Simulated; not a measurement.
# Gd2Ir2K2O5F, a composed functional: a self-consistent calculation at fixed positions

Program: an electronic-structure code (development build), plane waves with its own PAW datasets. The cell is a crystal's, with a point defect. It was generated, and needn't be a real material.

## Input

Lengths are in Å, energies in eV and positions fractional. Keys for the starting density, mixing and convergence are left out.

```yaml
crystal:
  lattice:
    - [-0.149178, 4.01637, -0.001837]
    - [6.992565, -2.256608, -0.106604]
    - [2.0552, -0.066266, -6.965636]
  atoms:
    - { symbol: Gd, position: [0.633398, 0.293781, 0.900625] }
    - { symbol: Gd, position: [0.315508, 0.723998, 0.059205] }
    - { symbol: Ir, position: [0.950048, 0.00557, 0.208155] }
    - { symbol: Ir, position: [0.977397, 0.959301, 0.822238] }
    - { symbol: K, position: [0.31589, 0.658567, 0.568883] }
    - { symbol: K, position: [0.66175, 0.3074, 0.438497] }
    - { symbol: O, position: [0.815418, 0.659721, 0.873017] }
    - { symbol: O, position: [0.165611, 0.342315, 0.104635] }
    - { symbol: O, position: [0.458671, 0.021665, 0.797755] }
    - { symbol: O, position: [0.51611, 0.001547, 0.225855] }
    - { symbol: O, position: [0.209489, 0.311449, 0.714287] }
    - { symbol: F, position: [0.85569, 0.714188, 0.26499] }
kpoints:
  mp_grid: { grid: [5, 3, 3], shift: [0.0, 0.5, 0.5] }
magnetization:
  spin_polarized: false
scf:
  occupations: { method: fermi_dirac }
  lower_state_search: "off"
hamiltonian:
  pseudopotentials: { kind: paw }
  xc:
    exchange: { pbe: { weight: 1.0, kappa: 0.832, mu: 0.1172 } }
    correlation: pbe
basis:
  ecutwfc: 420
```

## Result

- Free energy: -48568.1593 eV per cell, -4047.3466 eV per atom (its zero depends on the PAW datasets)
- Energy extrapolated to zero smearing: -48567.2776 eV per cell
- Valence electrons: 125
- k-points at the start of the run: 23
- Spin: not polarised

Electrons near each atom are the smooth valence density's integral over a sphere (radii in Å: Gd 1.40, Ir 1.40, K 1.40, O 0.95, F 0.96). The spheres may overlap, only waves up to 11 Å⁻¹ are summed, and the values aren't ionic charges.

| Atom | Electrons |
|---|---|
| Gd 1 | 15.97 |
| Gd 2 | 15.99 |
| Ir 3 | 16.49 |
| Ir 4 | 16.36 |
| K 5 | 7.92 |
| K 6 | 7.87 |
| O 7 | 5.62 |
| O 8 | 5.51 |
| O 9 | 5.78 |
| O 10 | 5.79 |
| O 11 | 5.60 |
| F 12 | 6.76 |

Long-wave Fourier components of the smooth valence density, as its integral over the cell times exp(-iG·r), in electrons:

| h k l | d, Å | Re | Im |
|---|---|---|---|
| 0 0 1 | 6.933 | 33.2 | 2.27 |
| 0 1 0 | 6.592 | 17.4 | 3.18 |
| 0 1 1 | 5.698 | 19.5 | -0.46 |
| 0 1 -1 | 4.195 | -2.28 | 7.97 |
| 1 -1 0 | 3.913 | 2.53 | -3.49 |
| 1 0 0 | 3.762 | 4.08 | 2.04 |
| 1 -1 -1 | 3.540 | -10.1 | -3.00 |
| 0 1 2 | 3.531 | -15.3 | 4.99 |
| 0 0 2 | 3.466 | -13.5 | 6.35 |
| 1 0 1 | 3.435 | 4.25 | -6.15 |
| 0 2 1 | 3.394 | -10.5 | 2.42 |
| 0 2 0 | 3.296 | -9.87 | 5.26 |
| 1 -1 1 | 3.289 | 8.97 | -0.78 |
| 1 0 -1 | 3.192 | 0.19 | 4.08 |

This state isn't known to be the ground state.
